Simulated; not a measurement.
# Zr2Au, r2SCAN: a self-consistent calculation at fixed positions

Program: an electronic-structure code (development build), plane waves with its own PAW datasets. The cell is a known structure type with other elements put in, at an estimated volume. It was generated, and needn't be a real material.

## Input

Lengths are in Å, energies in eV and positions fractional. Keys for the starting density, mixing and convergence are left out.

```yaml
crystal:
  lattice:
    - [0.0, 3.127578, 0.0]
    - [3.127578, 0.0, 0.0]
    - [1.563789, 1.563789, -5.617279]
  atoms:
    - { symbol: Zr, position: [0.34, 0.34, 0.32] }
    - { symbol: Zr, position: [0.66, 0.66, 0.68] }
    - { symbol: Au, position: [0.0, 0.0, 0.0] }
kpoints:
  mp_grid: { grid: [6, 6, 3], shift: [0.0, 0.0, 0.0] }
magnetization:
  spin_polarized: false
scf:
  occupations: { method: tetrahedron }
  lower_state_search: "off"
hamiltonian:
  pseudopotentials: { kind: paw }
  xc: r2scan
basis:
  ecutwfc: 500
```

## Result

- Free energy: -21554.3785 eV per cell, -7184.7928 eV per atom (its zero depends on the PAW datasets)
- Valence electrons: 43
- k-points at the start of the run: 34
- Spin: not polarised

Electrons near each atom are the smooth valence density's integral over a sphere (radii in Å: Zr 1.40, Au 1.40). The spheres may overlap, only waves up to 11 Å⁻¹ are summed, and the values aren't ionic charges.

| Atom | Electrons |
|---|---|
| Zr 1 | 10.23 |
| Zr 2 | 10.23 |
| Au 3 | 18.21 |

Long-wave Fourier components of the smooth valence density, as its integral over the cell times exp(-iG·r), in electrons:

| h k l | d, Å | Re | Im |
|---|---|---|---|
| 0 0 1 | 5.617 | 8.15 | 0.00 |
| 0 1 0 | 3.013 | 5.43 | 0.00 |
| 0 1 1 | 3.013 | 5.43 | 0.00 |
| 1 0 0 | 3.013 | 5.43 | 0.00 |
| 1 0 1 | 3.013 | 5.43 | 0.00 |
| 0 0 2 | 2.809 | 4.19 | 0.00 |
| 0 1 2 | 2.401 | 17.8 | 0.00 |
| 0 1 -1 | 2.401 | 17.8 | 0.00 |
| 1 0 2 | 2.401 | 17.8 | 0.00 |
| 1 0 -1 | 2.401 | 17.8 | 0.00 |
| 1 1 1 | 2.212 | 15.8 | 0.00 |
| 1 -1 0 | 2.212 | 15.8 | 0.00 |
| 1 1 0 | 2.058 | 4.58 | 0.00 |
| 1 1 2 | 2.058 | 4.58 | 0.00 |

This state isn't known to be the ground state.
